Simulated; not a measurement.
# La2TiMgO6, a composed functional: a self-consistent calculation at fixed positions

Program: an electronic-structure code (development build), plane waves with its own PAW datasets. The cell is a known structure type with other elements put in, at an estimated volume. It was generated, and needn't be a real material.

## Input

Lengths are in Å, energies in eV and positions fractional. Keys for the starting density, mixing and convergence are left out.

```yaml
crystal:
  lattice:
    - [0.00037063, 5.58232054, 0.0]
    - [5.58286293, 0.0, 0.0]
    - [2.78969583, 2.79051845, -3.97110498]
  atoms:
    - { symbol: La, position: [0.2477, 0.7505, 0.5028] }
    - { symbol: La, position: [0.7523, 0.2495, 0.4972] }
    - { symbol: Ti, position: [0.0, 0.0, 0.0] }
    - { symbol: Mg, position: [0.5, 0.5, 0.0] }
    - { symbol: O, position: [0.25133, 0.23293, 0.51034] }
    - { symbol: O, position: [0.74867, 0.76707, 0.48966] }
    - { symbol: O, position: [0.20984, 0.26875, 0.009] }
    - { symbol: O, position: [0.79016, 0.73125, 0.991] }
    - { symbol: O, position: [0.27428, 0.78411, 0.98446] }
    - { symbol: O, position: [0.72572, 0.21589, 0.01554] }
kpoints:
  mp_grid: { grid: [4, 4, 5], shift: [0.0, 0.0, 0.5] }
magnetization:
  spin_polarized: false
scf:
  occupations: { method: fermi_dirac }
  lower_state_search: "off"
hamiltonian:
  pseudopotentials: { kind: paw }
  xc:
    exchange: { pbe: { weight: 1.0, kappa: 0.63, mu: 0.1656 } }
    correlation: pbesol
basis:
  ecutwfc: 420
```

## Result

- Free energy: -20209.7281 eV per cell, -2020.9728 eV per atom (its zero depends on the PAW datasets)
- Energy extrapolated to zero smearing: -20209.7281 eV per cell
- Valence electrons: 80
- k-points at the start of the run: 42
- Spin: not polarised

Electrons near each atom are the smooth valence density's integral over a sphere (radii in Å: La 1.40, Ti 1.40, Mg 1.40, O 0.95). The spheres may overlap, only waves up to 11 Å⁻¹ are summed, and the values aren't ionic charges.

| Atom | Electrons |
|---|---|
| La 1 | 8.07 |
| La 2 | 8.07 |
| Ti 3 | 12.26 |
| Mg 4 | 10.08 |
| O 5 | 5.70 |
| O 6 | 5.70 |
| O 7 | 5.71 |
| O 8 | 5.71 |
| O 9 | 5.70 |
| O 10 | 5.70 |

Long-wave Fourier components of the smooth valence density, as its integral over the cell times exp(-iG·r), in electrons:

| h k l | d, Å | Re | Im |
|---|---|---|---|
| 0 1 0 | 4.568 | 3.15 | 0.00 |
| 1 0 0 | 4.567 | 2.07 | 0.00 |
| 1 0 1 | 4.567 | 3.27 | 0.00 |
| 0 1 1 | 4.566 | -0.47 | 0.00 |
| 0 0 1 | 3.971 | 15.3 | 0.00 |
| 1 1 1 | 3.948 | 15.0 | 0.00 |
| 1 -1 0 | 3.947 | 14.5 | 0.00 |
| 1 1 0 | 2.800 | 11.7 | 0.00 |
| 1 -1 1 | 2.800 | 12.0 | 0.00 |
| 1 -1 -1 | 2.799 | 11.4 | 0.00 |
| 1 1 2 | 2.799 | 12.0 | 0.00 |
| 0 2 1 | 2.791 | 12.8 | 0.00 |
| 2 0 1 | 2.791 | 13.1 | 0.00 |
| 0 1 -1 | 2.393 | 0.10 | 0.00 |

This state isn't known to be the ground state.
